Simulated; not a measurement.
# Zn13Fe, LDA: a self-consistent calculation at fixed positions

Program: an electronic-structure code (development build), plane waves with its own PAW datasets. The cell is disordered. It was generated, and needn't be a real material.

## Input

Lengths are in Å, energies in eV and positions fractional. Keys for the starting density, mixing and convergence are left out.

```yaml
crystal:
  lattice:
    - [5.257144, 0.705591, -0.003075]
    - [-0.048221, 7.656557, 0.439288]
    - [0.68435, -0.086947, 5.368033]
  atoms:
    - { symbol: Zn, position: [0.693085, 0.833327, 0.202871] }
    - { symbol: Fe, position: [0.087656, 0.626027, 0.982081] }
    - { symbol: Zn, position: [0.006891, 0.291461, 0.219281] }
    - { symbol: Zn, position: [0.535536, 0.397022, 0.24509] }
    - { symbol: Zn, position: [0.882637, 0.573764, 0.445675] }
    - { symbol: Zn, position: [0.672165, 0.806573, 0.744052] }
    - { symbol: Zn, position: [0.402282, 0.104628, 0.394189] }
    - { symbol: Zn, position: [0.105442, 0.964839, 0.162431] }
    - { symbol: Zn, position: [0.297426, 0.226564, 0.823577] }
    - { symbol: Zn, position: [0.83289, 0.081027, 0.545158] }
    - { symbol: Zn, position: [0.305957, 0.689969, 0.364314] }
    - { symbol: Zn, position: [0.204337, 0.898974, 0.713005] }
    - { symbol: Zn, position: [0.528165, 0.495192, 0.765174] }
    - { symbol: Zn, position: [0.715358, 0.131299, 0.999991] }
kpoints:
  mp_grid: { grid: [4, 3, 4], shift: [0.5, 0.5, 0.5] }
magnetization:
  spin_polarized: false
scf:
  occupations: { method: fermi_dirac }
  lower_state_search: "off"
hamiltonian:
  pseudopotentials: { kind: paw }
  xc: lda
basis:
  ecutwfc: 420
```

## Result

- Free energy: -46617.1886 eV per cell, -3329.7992 eV per atom (its zero depends on the PAW datasets)
- Energy extrapolated to zero smearing: -46617.0805 eV per cell
- Valence electrons: 172
- k-points at the start of the run: 24
- Spin: not polarised

Electrons near each atom are the smooth valence density's integral over a sphere (radii in Å: Zn 1.40, Fe 1.40). The spheres may overlap, only waves up to 11 Å⁻¹ are summed, and the values aren't ionic charges.

| Atom | Electrons |
|---|---|
| Zn 1 | 11.51 |
| Fe 2 | 15.37 |
| Zn 3 | 11.53 |
| Zn 4 | 11.37 |
| Zn 5 | 11.43 |
| Zn 6 | 11.38 |
| Zn 7 | 11.62 |
| Zn 8 | 11.59 |
| Zn 9 | 11.32 |
| Zn 10 | 11.49 |
| Zn 11 | 11.47 |
| Zn 12 | 11.51 |
| Zn 13 | 11.27 |
| Zn 14 | 11.55 |

Long-wave Fourier components of the smooth valence density, as its integral over the cell times exp(-iG·r), in electrons:

| h k l | d, Å | Re | Im |
|---|---|---|---|
| 0 1 0 | 7.605 | 9.55 | 5.96 |
| 0 0 1 | 5.370 | 3.29 | -12.6 |
| 1 0 0 | 5.224 | 0.16 | -0.69 |
| 1 1 0 | 4.576 | 4.99 | 9.29 |
| 0 1 1 | 4.439 | -9.23 | -0.72 |
| 0 1 -1 | 4.336 | 3.38 | -5.37 |
| 1 -1 0 | 4.079 | 3.15 | -6.43 |
| 1 0 1 | 3.988 | 10.7 | -13.4 |
| 0 2 0 | 3.803 | -0.57 | -14.5 |
| 1 1 1 | 3.707 | -1.78 | 14.3 |
| 1 0 -1 | 3.541 | 5.02 | 5.50 |
| 1 -1 1 | 3.380 | 2.74 | 14.6 |
| 1 1 -1 | 3.295 | 4.25 | 16.5 |
| 1 2 0 | 3.271 | -0.95 | -7.10 |

This state isn't known to be the ground state.
